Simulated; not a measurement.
# Te4Ge4, PBE: a self-consistent calculation at fixed positions

Program: an electronic-structure code (development build), plane waves with its own PAW datasets. The cell is a known structure type with other elements put in, at an estimated volume. It was generated, and needn't be a real material.

## Input

Lengths are in Å, energies in eV and positions fractional. Keys for the starting density, mixing and convergence are left out.

```yaml
crystal:
  lattice:
    - [5.659207, 0.0, 0.0]
    - [0.0, 5.659207, 0.0]
    - [0.0, 0.0, 5.659207]
  atoms:
    - { symbol: Te, position: [0.1, 0.1, 0.1] }
    - { symbol: Te, position: [0.4, 0.9, 0.6] }
    - { symbol: Te, position: [0.6, 0.4, 0.9] }
    - { symbol: Te, position: [0.9, 0.6, 0.4] }
    - { symbol: Ge, position: [0.4, 0.4, 0.4] }
    - { symbol: Ge, position: [0.1, 0.6, 0.9] }
    - { symbol: Ge, position: [0.9, 0.1, 0.6] }
    - { symbol: Ge, position: [0.6, 0.9, 0.1] }
kpoints:
  mp_grid: { grid: [3, 3, 3], shift: [0.5, 0.5, 0.5] }
magnetization:
  spin_polarized: false
scf:
  occupations: { method: fermi_dirac, width: 0.0674 }
  lower_state_search: "off"
hamiltonian:
  pseudopotentials: { kind: paw }
  xc: pbe
basis:
  ecutwfc: 420
```

## Result

- Free energy: -45097.3138 eV per cell, -5637.1642 eV per atom (its zero depends on the PAW datasets)
- Energy extrapolated to zero smearing: -45097.3048 eV per cell
- Valence electrons: 120
- k-points at the start of the run: 4
- Spin: not polarised

Electrons near each atom are the smooth valence density's integral over a sphere (radii in Å: Te 1.40, Ge 1.40). The spheres may overlap, only waves up to 11 Å⁻¹ are summed, and the values aren't ionic charges.

| Atom | Electrons |
|---|---|
| Te 1 | 14.10 |
| Te 2 | 14.10 |
| Te 3 | 14.10 |
| Te 4 | 14.10 |
| Ge 5 | 12.60 |
| Ge 6 | 12.60 |
| Ge 7 | 12.60 |
| Ge 8 | 12.60 |

Long-wave Fourier components of the smooth valence density, as the integral over the cell of the density times exp(-iG·r), in electrons:

| h k l | d, Å | Re | Im |
|---|---|---|---|
| 0 1 1 | 4.002 | 0.00 | -0.98 |
| 0 1 -1 | 4.002 | 0.00 | -0.98 |
| 1 0 1 | 4.002 | 0.00 | -0.98 |
| 1 0 -1 | 4.002 | 0.00 | 0.98 |
| 1 1 0 | 4.002 | 0.00 | -0.98 |
| 1 -1 0 | 4.002 | 0.00 | -0.98 |
| 1 1 1 | 3.267 | -0.02 | 16.3 |
| 1 1 -1 | 3.267 | -0.02 | -16.3 |
| 1 -1 1 | 3.267 | -0.02 | -16.3 |
| 1 -1 -1 | 3.267 | -0.02 | 16.3 |
| 0 0 2 | 2.830 | 22.5 | 0.00 |
| 0 2 0 | 2.830 | 22.5 | 0.00 |
| 2 0 0 | 2.830 | 22.5 | 0.00 |
| 0 1 2 | 2.531 | 0.00 | -51.1 |

This state isn't known to be the ground state.
